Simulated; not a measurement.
# Ir2Si2La, a composed functional: a self-consistent calculation at fixed positions

Program: an electronic-structure code (development build), plane waves with its own PAW datasets. The cell is a known structure type with other elements put in, at an estimated volume. It was generated, and needn't be a real material.

## Input

Lengths are in Å, energies in eV and positions fractional. Keys for the starting density, mixing and convergence are left out.

```yaml
crystal:
  lattice:
    - [0.0, 4.100665, 0.0]
    - [4.100665, 0.0, 0.0]
    - [2.050333, 2.050333, -5.036354]
  atoms:
    - { symbol: Ir, position: [0.75, 0.25, 0.5] }
    - { symbol: Ir, position: [0.25, 0.75, 0.5] }
    - { symbol: Si, position: [0.375, 0.375, 0.25] }
    - { symbol: Si, position: [0.625, 0.625, 0.75] }
    - { symbol: La, position: [0.0, 0.0, 0.0] }
kpoints:
  mp_grid: { grid: [3, 3, 3], shift: [0, 0, 0] }
magnetization:
  spin_polarized: false
scf:
  occupations: { method: fermi_dirac, width: 0.017 }
hamiltonian:
  pseudopotentials: { kind: paw }
  xc: { exchange: pbesol, correlation: pbesol, exx: { coeff: 0.365 } }
basis:
  ecutwfc: 420
```

## Result

The hybrid ran on the mesh above. Its free energy and density were then corrected to a 5×5×4 mesh, by adding the change that a PBEsol run showed between the two meshes.

- Free energy: -31171.6127 eV per cell, -6234.3225 eV per atom (its zero depends on the PAW datasets)
- Valence electrons: 53
- k-points at the start of the run: 6
- Spin: not polarised

Electrons near each atom are the smooth valence density's integral over a sphere (radii in Å: Ir 1.40, Si 1.40, La 1.40). The spheres may overlap, only waves up to 11 Å⁻¹ are summed, and the values aren't ionic charges.

| Atom | Electrons |
|---|---|
| Ir 1 | 16.32 |
| Ir 2 | 16.32 |
| Si 3 | 4.01 |
| Si 4 | 4.01 |
| La 5 | 8.23 |

Long-wave Fourier components of the smooth valence density, as its integral over the cell times exp(-iG·r), in electrons:

| h k l | d, Å | Re | Im |
|---|---|---|---|
| 0 0 1 | 5.036 | -20.5 | 0.00 |
| 0 1 0 | 3.798 | 3.08 | 0.00 |
| 0 1 1 | 3.798 | 3.08 | 0.00 |
| 1 0 0 | 3.798 | 3.08 | 0.00 |
| 1 0 1 | 3.798 | 3.08 | 0.00 |
| 1 1 1 | 2.900 | -13.7 | 0.00 |
| 1 -1 0 | 2.900 | -13.7 | 0.00 |
| 0 1 -1 | 2.598 | 3.86 | 0.00 |
| 1 0 -1 | 2.598 | 3.86 | 0.00 |
| 0 1 2 | 2.598 | 3.87 | 0.00 |
| 1 0 2 | 2.598 | 3.87 | 0.00 |
| 0 0 2 | 2.518 | 17.7 | 0.00 |
| 1 1 2 | 2.513 | 18.9 | 0.00 |
| 1 1 0 | 2.513 | 18.9 | 0.00 |

This state isn't known to be the ground state.
